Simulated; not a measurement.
# F8Ba2Cu2, PBE: a self-consistent calculation at fixed positions

Program: an electronic-structure code (development build), plane waves with its own PAW datasets. The cell is a slab in vacuum. It was generated, and needn't be a real material.

## Input

Lengths are in Å, energies in eV and positions fractional. Keys for the starting density, mixing and convergence are left out.

```yaml
crystal:
  lattice:
    - [9.466105, 0.0, 0.0]
    - [-1.141886, -4.408102, 0.0]
    - [0.0, 0.0, 20.9662563]
  atoms:
    - { symbol: F, position: [0.947955, 0.002659, 0.48979922] }
    - { symbol: F, position: [0.585574, 0.801782, 0.53900681] }
    - { symbol: F, position: [0.034657, 0.52417, 0.40701193] }
    - { symbol: F, position: [0.778982, 0.404102, 0.4990642] }
    - { symbol: F, position: [0.193092, 0.601202, 0.5032845] }
    - { symbol: F, position: [0.52422, 0.298688, 0.43376435] }
    - { symbol: F, position: [0.965082, 0.509388, 0.59458666] }
    - { symbol: F, position: [0.3511, 0.181937, 0.55709848] }
    - { symbol: Ba, position: [0.691761, 0.844462, 0.40541334] }
    - { symbol: Ba, position: [0.223678, 0.131937, 0.415581] }
    - { symbol: Cu, position: [0.983906, 0.500742, 0.51053602], spin: -1.0 }
    - { symbol: Cu, position: [0.554547, 0.291145, 0.53451015], spin: 1.0 }
kpoints:
  mp_grid: { grid: [2, 4, 1], shift: [0.0, 0.5, 0.0] }
magnetization:
  spin_polarized: true
scf:
  occupations: { method: fermi_dirac }
hamiltonian:
  pseudopotentials: { kind: paw }
  xc: pbe
efield:
  axis: 3
  dipole_correction: true
basis:
  ecutwfc: 420
```

## Result

- Free energy: -31618.3745 eV per cell, -2634.8645 eV per atom (its zero depends on the PAW datasets)
- Energy extrapolated to zero smearing: -31618.2902 eV per cell
- Valence electrons: 114
- k-points at the start of the run: 4
- Spin: collinear
- Total spin moment of the cell: about -0.8 μB

Electrons near each atom are the smooth valence density's integral over a sphere (radii in Å: F 0.96, Ba 1.40, Cu 1.40). The spheres may overlap, only waves up to 11 Å⁻¹ are summed, and the values aren't ionic charges. The spin moments are the program's own, from other spheres that don't overlap.

| Atom | Electrons | Spin moment, μB |
|---|---|---|
| F 1 | 6.62 | -0.07 |
| F 2 | 6.59 | 0.09 |
| F 3 | 6.65 | -0.02 |
| F 4 | 6.68 | -0.03 |
| F 5 | 6.64 | -0.09 |
| F 6 | 6.68 | 0.01 |
| F 7 | 6.60 | -0.30 |
| F 8 | 6.58 | 0.15 |
| Ba 9 | 7.26 | -0.01 |
| Ba 10 | 7.26 | 0.00 |
| Cu 11 | 18.94 | -0.78 |
| Cu 12 | 18.10 | 0.57 |

Long-wave Fourier components of the smooth valence density, as the integral over the cell of the density times exp(-iG·r), in electrons:

| h k l | d, Å | Re | Im |
|---|---|---|---|
| 0 0 1 | 20.966 | -106 | -3.60 |
| 0 0 2 | 10.483 | 84.6 | 3.30 |
| 1 0 0 | 9.164 | 6.26 | 8.95 |
| 1 0 1 | 8.397 | -6.71 | -10.6 |
| 1 0 -1 | 8.397 | -4.67 | -6.80 |
| 0 0 3 | 6.989 | -57.8 | 2.09 |
| 1 0 2 | 6.899 | 6.32 | 12.7 |
| 1 0 -2 | 6.899 | 2.30 | 3.78 |
| 1 0 3 | 5.557 | -6.01 | -15.3 |
| 1 0 -3 | 5.557 | -0.43 | -0.28 |
| 0 0 4 | 5.242 | 33.3 | -11.0 |
| 2 0 0 | 4.582 | 32.2 | -12.4 |
| 1 0 4 | 4.550 | 7.15 | 18.3 |
| 1 0 -4 | 4.550 | 0.84 | -3.00 |

This state isn't known to be the ground state.
